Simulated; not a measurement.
# Ba4Tl4Zn2, PBE0: a self-consistent calculation at fixed positions

Program: an electronic-structure code (development build), plane waves with its own PAW datasets. The cell is a known structure type with other elements put in, at an estimated volume. It was generated, and needn't be a real material.

## Input

Lengths are in Å, energies in eV and positions fractional. Keys for the starting density, mixing and convergence are left out.

```yaml
crystal:
  lattice:
    - [0.0, 0.0, 7.010011]
    - [7.082692, -3.599441, 3.505006]
    - [7.082692, 3.599441, -3.505006]
  atoms:
    - { symbol: Ba, position: [0.29327, 0.07086, 0.6574] }
    - { symbol: Ba, position: [0.70673, 0.92914, 0.3426] }
    - { symbol: Ba, position: [0.20673, 0.6574, 0.07086] }
    - { symbol: Ba, position: [0.79327, 0.3426, 0.92914] }
    - { symbol: Tl, position: [0.28871, 0.82502, 0.40244] }
    - { symbol: Tl, position: [0.71129, 0.17498, 0.59756] }
    - { symbol: Tl, position: [0.21129, 0.40244, 0.82502] }
    - { symbol: Tl, position: [0.78871, 0.59756, 0.17498] }
    - { symbol: Zn, position: [0.25, 0.5, 0.5] }
    - { symbol: Zn, position: [0.75, 0.5, 0.5] }
kpoints:
  mp_grid: { grid: [2, 2, 2], shift: [0, 0, 0] }
magnetization:
  spin_polarized: false
scf:
  occupations: { method: fermi_dirac }
hamiltonian:
  pseudopotentials: { kind: paw }
  xc: pbe0
basis:
  ecutwfc: 420
```

## Result

The hybrid ran on the mesh above. Its free energy and density were then corrected to a 4×3×3 mesh, by adding the change that a PBE run showed between the two meshes.

- Free energy: -76232.1365 eV per cell, -7623.2137 eV per atom (its zero depends on the PAW datasets)
- Valence electrons: 116
- k-points at the start of the run: 5
- Spin: not polarised

Electrons near each atom are the smooth valence density's integral over a sphere (radii in Å: Ba 1.40, Tl 1.40, Zn 1.40). The spheres may overlap, only waves up to 11 Å⁻¹ are summed, and the values aren't ionic charges.

| Atom | Electrons |
|---|---|
| Ba 1 | 7.35 |
| Ba 2 | 7.35 |
| Ba 3 | 7.35 |
| Ba 4 | 7.35 |
| Tl 5 | 11.34 |
| Tl 6 | 11.34 |
| Tl 7 | 11.34 |
| Tl 8 | 11.34 |
| Zn 9 | 11.21 |
| Zn 10 | 11.21 |

Long-wave Fourier components of the smooth valence density, as its integral over the cell times exp(-iG·r), in electrons:

| h k l | d, Å | Re | Im |
|---|---|---|---|
| 0 1 1 | 7.083 | 24.5 | 0.00 |
| 0 0 1 | 6.418 | -24.8 | 0.00 |
| 0 1 0 | 6.418 | -24.8 | 0.00 |
| 1 0 -2 | 4.097 | -14.7 | 0.00 |
| 1 1 1 | 4.097 | -14.7 | 0.00 |
| 1 2 0 | 4.097 | 14.7 | 0.00 |
| 1 -1 -1 | 4.097 | 14.7 | 0.00 |
| 0 1 2 | 3.948 | -19.1 | 0.00 |
| 0 2 1 | 3.948 | -19.1 | 0.00 |
| 0 1 -1 | 3.599 | -26.1 | 0.00 |
| 0 2 2 | 3.541 | -29.7 | 0.00 |
| 2 1 -1 | 3.505 | 31.1 | 0.00 |
| 0 0 2 | 3.209 | 15.5 | 0.00 |
| 0 2 0 | 3.209 | 15.5 | 0.00 |

This state isn't known to be the ground state.
